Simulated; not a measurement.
# Se4Ce2Rb2, revPBE with spin-orbit coupling: a self-consistent calculation at fixed positions

Program: an electronic-structure code (development build), plane waves with its own PAW datasets. The cell is a known structure type with other elements put in, at an estimated volume. It was generated, and needn't be a real material.

## Input

Lengths are in Å, energies in eV and positions fractional. Keys for the starting density, mixing and convergence are left out.

```yaml
crystal:
  lattice:
    - [2.219842, 3.844882, 0.0]
    - [6.659528, -3.844882, 0.0]
    - [0.0, -2.563251, 7.918285]
  atoms:
    - { symbol: Se, position: [0.35265, 0.88245, 0.7053] }
    - { symbol: Se, position: [0.85265, 0.38245, 0.7053] }
    - { symbol: Se, position: [0.14735, 0.61755, 0.2947] }
    - { symbol: Se, position: [0.64735, 0.11755, 0.2947] }
    - { symbol: Ce, position: [0.25, 0.25, 0.5], spin: 1, spin_axis: [0.5, 0.86603, 0.0] }
    - { symbol: Ce, position: [0.75, 0.75, 0.5], spin: 1, spin_axis: [0.5, 0.86603, 0.0] }
    - { symbol: Rb, position: [0.0, 0.0, 0.0] }
    - { symbol: Rb, position: [0.5, 0.5, 0.0] }
kpoints:
  mp_grid: { grid: [4, 3, 3], shift: [0.0, 0.5, 0.5] }
magnetization:
  noncollinear: true
  spin_orbit: true
scf:
  occupations: { method: fermi_dirac, width: 0.1365 }
hamiltonian:
  pseudopotentials: { kind: paw_fr }
  xc: revpbe
basis:
  ecutwfc: 420
```

## Result

- Free energy: -41630.3123 eV per cell, -5203.7890 eV per atom (its zero depends on the PAW datasets)
- Energy extrapolated to zero smearing: -41630.0193 eV per cell
- Valence electrons: 106
- k-points at the start of the run: 19
- Spin: spinor wavefunctions
- Total spin moment of the cell: about (0.0, 0.0, -1.6) μB

Electrons near each atom are the smooth valence density's integral over a sphere (radii in Å: Se 1.40, Ce 1.40, Rb 1.40). The spheres may overlap, only waves up to 11 Å⁻¹ are summed, and the values aren't ionic charges. The spin moments are the program's own, under a smooth weight round each atom that overlaps its neighbours', so an atom can show some of a neighbour's spin and they needn't add up to the total.

| Atom | Electrons | Spin moment (x, y, z), μB |
|---|---|---|
| Se 1 | 15.09 | 0.00, 0.00, 0.01 |
| Se 2 | 15.09 | 0.00, 0.00, 0.01 |
| Se 3 | 15.09 | 0.00, 0.00, 0.01 |
| Se 4 | 15.09 | 0.00, 0.00, 0.01 |
| Ce 5 | 9.28 | -0.01, -0.01, -0.72 |
| Ce 6 | 9.28 | -0.01, -0.01, -0.72 |
| Rb 7 | 7.49 | 0.00, 0.00, 0.00 |
| Rb 8 | 7.49 | 0.00, 0.00, 0.00 |

Long-wave Fourier components of the smooth valence density, as its integral over the cell times exp(-iG·r), in electrons:

| h k l | d, Å | Re | Im |
|---|---|---|---|
| 0 0 1 | 7.918 | -21.6 | 0.00 |
| 0 0 2 | 3.959 | -19.0 | 0.00 |
| 1 -1 -1 | 3.796 | 2.88 | 0.00 |
| 0 2 0 | 3.796 | 2.88 | 0.00 |
| 1 1 0 | 3.796 | 2.88 | 0.00 |
| 1 -1 0 | 3.658 | -25.9 | 0.00 |
| 0 2 1 | 3.658 | -25.9 | 0.00 |
| 1 1 -1 | 3.658 | -25.9 | 0.00 |
| 0 2 -1 | 3.228 | 62.2 | 0.00 |
| 1 -1 -2 | 3.228 | 62.2 | 0.00 |
| 1 1 1 | 3.228 | 62.2 | 0.00 |
| 1 -1 1 | 2.989 | 18.8 | 0.00 |
| 0 2 2 | 2.989 | 18.8 | 0.00 |
| 1 1 -2 | 2.989 | 18.8 | 0.00 |

This state isn't known to be the ground state. An open f shell has many self-consistent states, and a run often ends in a higher one.
